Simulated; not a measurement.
# K2Se2O6, PBE: a self-consistent calculation at fixed positions

Program: an electronic-structure code (development build), plane waves with its own PAW datasets. The cell is a known structure type with other elements put in, at an estimated volume. It was generated, and needn't be a real material.

## Input

Lengths are in Å, energies in eV and positions fractional. Keys for the starting density, mixing and convergence are left out.

```yaml
crystal:
  lattice:
    - [2.081025, -4.863589, 0.0]
    - [2.081025, -1.98658, -4.439373]
    - [4.642876, 4.863589, 0.0]
  atoms:
    - { symbol: K, position: [0.712, 0.644, 0.068] }
    - { symbol: K, position: [0.288, 0.356, 0.932] }
    - { symbol: Se, position: [0.322, 0.839, 0.483] }
    - { symbol: Se, position: [0.678, 0.161, 0.517] }
    - { symbol: O, position: [0.75, 0.77, 0.66] }
    - { symbol: O, position: [0.14, 0.09, 0.66] }
    - { symbol: O, position: [0.43, 0.48, 0.66] }
    - { symbol: O, position: [0.25, 0.23, 0.34] }
    - { symbol: O, position: [0.86, 0.91, 0.34] }
    - { symbol: O, position: [0.57, 0.52, 0.34] }
kpoints:
  mp_grid: { grid: [5, 4, 3], shift: [0.5, 0.0, 0.5] }
magnetization:
  spin_polarized: false
scf:
  occupations: { method: fermi_dirac }
  lower_state_search: "off"
hamiltonian:
  pseudopotentials: { kind: paw }
  xc: pbe
basis:
  ecutwfc: 420
```

## Result

- Free energy: -17410.2157 eV per cell, -1741.0216 eV per atom (its zero depends on the PAW datasets)
- Energy extrapolated to zero smearing: -17410.1224 eV per cell
- Valence electrons: 86
- k-points at the start of the run: 31
- Spin: not polarised

Electrons near each atom are the smooth valence density's integral over a sphere (radii in Å: K 1.40, Se 1.40, O 0.95). The spheres may overlap, only waves up to 11 Å⁻¹ are summed, and the values aren't ionic charges.

| Atom | Electrons |
|---|---|
| K 1 | 7.93 |
| K 2 | 7.93 |
| Se 3 | 15.62 |
| Se 4 | 15.62 |
| O 5 | 5.61 |
| O 6 | 5.61 |
| O 7 | 5.61 |
| O 8 | 5.61 |
| O 9 | 5.61 |
| O 10 | 5.61 |

Long-wave Fourier components of the smooth valence density, as its integral over the cell times exp(-iG·r), in electrons:

| h k l | d, Å | Re | Im |
|---|---|---|---|
| 0 0 1 | 5.990 | -32.5 | 0.00 |
| 0 1 0 | 4.439 | 4.99 | 0.00 |
| 1 0 -1 | 4.439 | 4.99 | 0.00 |
| 1 1 0 | 4.439 | 4.99 | 0.00 |
| 1 0 0 | 4.081 | -16.5 | 0.00 |
| 0 1 1 | 4.081 | -16.5 | 0.00 |
| 1 1 -1 | 4.081 | -16.5 | 0.00 |
| 1 1 1 | 3.208 | -20.3 | 0.00 |
| 0 1 -1 | 3.208 | -20.3 | 0.00 |
| 1 0 -2 | 3.208 | -20.3 | 0.00 |
| 0 0 2 | 2.995 | 15.7 | 0.00 |
| 0 1 2 | 2.828 | 11.1 | 0.00 |
| 1 0 1 | 2.828 | 11.1 | 0.00 |
| 1 1 -2 | 2.828 | 11.1 | 0.00 |

This state isn't known to be the ground state.
